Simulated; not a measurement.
# Ti4Fe4O12, PBE +U: a self-consistent calculation at fixed positions

Program: an electronic-structure code (development build), plane waves with its own PAW datasets. The cell is a known structure type with other elements put in, at an estimated volume. It was generated, and needn't be a real material.

## Input

Lengths are in Å, energies in eV and positions fractional. Keys for the starting density, mixing and convergence are left out.

```yaml
crystal:
  lattice:
    - [0.0, 8.83201821, 0.0]
    - [-5.09917233, 5.8880088, 4.70510985]
    - [0.0, 5.8880088, 4.70510985]
  atoms:
    - { symbol: Ti, position: [0.28926, 0.0, 0.06611] }
    - { symbol: Ti, position: [0.78926, 0.5, 0.56611] }
    - { symbol: Ti, position: [0.21074, 0.5, 0.43389] }
    - { symbol: Ti, position: [0.71074, 0.0, 0.93389] }
    - { symbol: Fe, position: [0.2072, 0.5, 0.9392] }
    - { symbol: Fe, position: [0.7072, 0.0, 0.4392] }
    - { symbol: Fe, position: [0.2928, 0.0, 0.5608] }
    - { symbol: Fe, position: [0.7928, 0.5, 0.0608] }
    - { symbol: O, position: [0.02154, 0.19423, 0.54095] }
    - { symbol: O, position: [0.52154, 0.69423, 0.04095] }
    - { symbol: O, position: [0.156935, 0.670375, 0.064805] }
    - { symbol: O, position: [0.656935, 0.170375, 0.564805] }
    - { symbol: O, position: [0.351165, 0.135395, 0.599785] }
    - { symbol: O, position: [0.851165, 0.635395, 0.099785] }
    - { symbol: O, position: [0.47846, 0.30577, 0.95905] }
    - { symbol: O, position: [0.97846, 0.80577, 0.45905] }
    - { symbol: O, position: [0.343065, 0.829625, 0.435195] }
    - { symbol: O, position: [0.843065, 0.329625, 0.935195] }
    - { symbol: O, position: [0.148835, 0.364605, 0.900215] }
    - { symbol: O, position: [0.648835, 0.864605, 0.400215] }
kpoints:
  mp_grid: { grid: [3, 4, 5], shift: [0.0, 0.5, 0.5] }
magnetization:
  spin_polarized: true
scf:
  occupations: { method: fermi_dirac, width: 0.0304 }
hamiltonian:
  pseudopotentials: { kind: paw }
  xc: pbe
  hubbard:
    projectors: all-electron-ortho-atomic
    sites: [{ species: Fe, l: d, u_eff: 1.92 }]
basis:
  ecutwfc: 420
```

## Result

- Free energy: -34735.9154 eV per cell, -1736.7958 eV per atom (its zero depends on the PAW datasets)
- Energy extrapolated to zero smearing: -34735.9027 eV per cell
- Valence electrons: 184
- k-points at the start of the run: 30 (the crystal's symmetry wasn't imposed)
- Spin: collinear
- Total spin moment of the cell: about 16.0 μB

Electrons near each atom are the smooth valence density's integral over a sphere (radii in Å: Ti 1.40, Fe 1.40, O 0.95). The spheres may overlap, only waves up to 11 Å⁻¹ are summed, and the values aren't ionic charges. The spin moments are the program's own, from other spheres that don't overlap.

| Atom | Electrons | Spin moment, μB |
|---|---|---|
| Ti 1 | 11.05 | -0.34 |
| Ti 2 | 11.05 | -0.34 |
| Ti 3 | 11.05 | -0.34 |
| Ti 4 | 11.05 | -0.34 |
| Fe 5 | 16.31 | 3.54 |
| Fe 6 | 16.31 | 3.54 |
| Fe 7 | 16.31 | 3.54 |
| Fe 8 | 16.31 | 3.54 |
| O 9 | 5.73 | 0.15 |
| O 10 | 5.73 | 0.15 |
| O 11 | 5.73 | 0.15 |
| O 12 | 5.73 | 0.15 |
| O 13 | 5.73 | 0.15 |
| O 14 | 5.73 | 0.15 |
| O 15 | 5.73 | 0.15 |
| O 16 | 5.73 | 0.15 |
| O 17 | 5.73 | 0.15 |
| O 18 | 5.73 | 0.15 |
| O 19 | 5.73 | 0.15 |
| O 20 | 5.73 | 0.15 |

Long-wave Fourier components of the smooth valence density, as its integral over the cell times exp(-iG·r), in electrons:

| h k l | d, Å | Re | Im |
|---|---|---|---|
| 0 1 1 | 4.705 | -21.8 | 0.00 |
| 1 0 1 | 4.215 | 14.1 | 0.00 |
| 1 2 1 | 4.215 | 14.1 | 0.00 |
| 2 1 1 | 4.215 | 14.1 | 0.00 |
| 1 1 0 | 3.744 | -27.7 | 0.00 |
| 1 -1 0 | 3.744 | -27.7 | 0.00 |
| 2 2 2 | 3.744 | -27.7 | 0.00 |
| 2 0 0 | 2.757 | -55.6 | 0.00 |
| 1 1 2 | 2.757 | -55.6 | 0.00 |
| 1 3 2 | 2.757 | -55.6 | 0.00 |
| 0 2 0 | 2.550 | 42.9 | 0.00 |
| 3 3 2 | 2.550 | 42.9 | 0.00 |
| 3 1 2 | 2.550 | 43.0 | 0.00 |
| 1 0 -1 | 2.379 | -2.61 | 0.00 |

This state isn't known to be the ground state.
